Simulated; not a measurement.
# Ge6ZrCo6, PBE: a self-consistent calculation at fixed positions

Program: an electronic-structure code (development build), plane waves with its own PAW datasets. The cell is strained, with displaced atoms. It was generated, and needn't be a real material.

## Input

Lengths are in Å, energies in eV and positions fractional. Keys for the starting density, mixing and convergence are left out.

```yaml
crystal:
  lattice:
    - [2.522029, 4.348895, 0.105911]
    - [-2.538507, 4.358408, 0.143796]
    - [-0.058449, 0.22242, 7.877411]
  atoms:
    - { symbol: Ge, position: [0.320077, 0.380281, 0.01014] }
    - { symbol: Ge, position: [0.662766, 0.64687, 0.016506] }
    - { symbol: Ge, position: [0.98914, 0.067809, 0.330641] }
    - { symbol: Ge, position: [0.998635, 0.997658, 0.667307] }
    - { symbol: Zr, position: [0.973945, 0.046097, 0.994054] }
    - { symbol: Co, position: [0.517312, 0.510136, 0.224264] }
    - { symbol: Co, position: [0.510417, 0.986405, 0.239077] }
    - { symbol: Co, position: [0.010491, 0.471903, 0.256043] }
    - { symbol: Co, position: [0.999129, 0.460941, 0.777905] }
    - { symbol: Co, position: [0.53491, 0.985695, 0.746393] }
    - { symbol: Co, position: [0.511437, 0.550435, 0.73257] }
    - { symbol: Ge, position: [0.343553, 0.3403, 0.480791] }
    - { symbol: Ge, position: [0.68167, 0.632905, 0.531874] }
kpoints:
  mp_grid: { grid: [4, 4, 3], shift: [0.5, 0.0, 0.0] }
magnetization:
  spin_polarized: false
scf:
  occupations: { method: cold, width: 0.0576 }
  lower_state_search: "off"
hamiltonian:
  pseudopotentials: { kind: paw }
  xc: pbe
basis:
  ecutwfc: 420
```

## Result

- Free energy: -60710.4416 eV per cell, -4670.0340 eV per atom (its zero depends on the PAW datasets)
- Energy extrapolated to zero smearing: -60710.4432 eV per cell
- Valence electrons: 198
- k-points at the start of the run: 24
- Spin: not polarised

Electrons near each atom are the smooth valence density's integral over a sphere (radii in Å: Ge 1.40, Zr 1.40, Co 1.39). The spheres may overlap, only waves up to 11 Å⁻¹ are summed, and the values aren't ionic charges.

| Atom | Electrons |
|---|---|
| Ge 1 | 13.45 |
| Ge 2 | 13.90 |
| Ge 3 | 13.29 |
| Ge 4 | 13.19 |
| Zr 5 | 10.23 |
| Co 6 | 17.53 |
| Co 7 | 17.03 |
| Co 8 | 17.37 |
| Co 9 | 17.13 |
| Co 10 | 17.01 |
| Co 11 | 17.67 |
| Ge 12 | 13.13 |
| Ge 13 | 13.80 |

Long-wave Fourier components of the smooth valence density, as its integral over the cell times exp(-iG·r), in electrons:

| h k l | d, Å | Re | Im |
|---|---|---|---|
| 0 0 1 | 7.867 | 1.84 | -0.94 |
| 0 1 0 | 4.380 | -27.2 | -4.91 |
| 1 0 0 | 4.368 | -19.6 | 8.49 |
| 1 1 0 | 4.348 | -16.3 | -16.4 |
| 0 0 2 | 3.934 | -44.1 | -9.21 |
| 1 1 1 | 3.901 | -1.27 | 1.57 |
| 0 1 1 | 3.896 | -15.6 | 4.04 |
| 1 0 1 | 3.845 | -7.44 | 0.62 |
| 1 0 -1 | 3.793 | 2.27 | -1.15 |
| 0 1 -1 | 3.761 | 2.29 | -0.97 |
| 1 1 -1 | 3.717 | -5.36 | -0.48 |
| 1 1 2 | 3.003 | 4.61 | 3.43 |
| 0 1 2 | 2.989 | 6.63 | 0.47 |
| 1 0 2 | 2.946 | 8.65 | 11.8 |

This state isn't known to be the ground state.
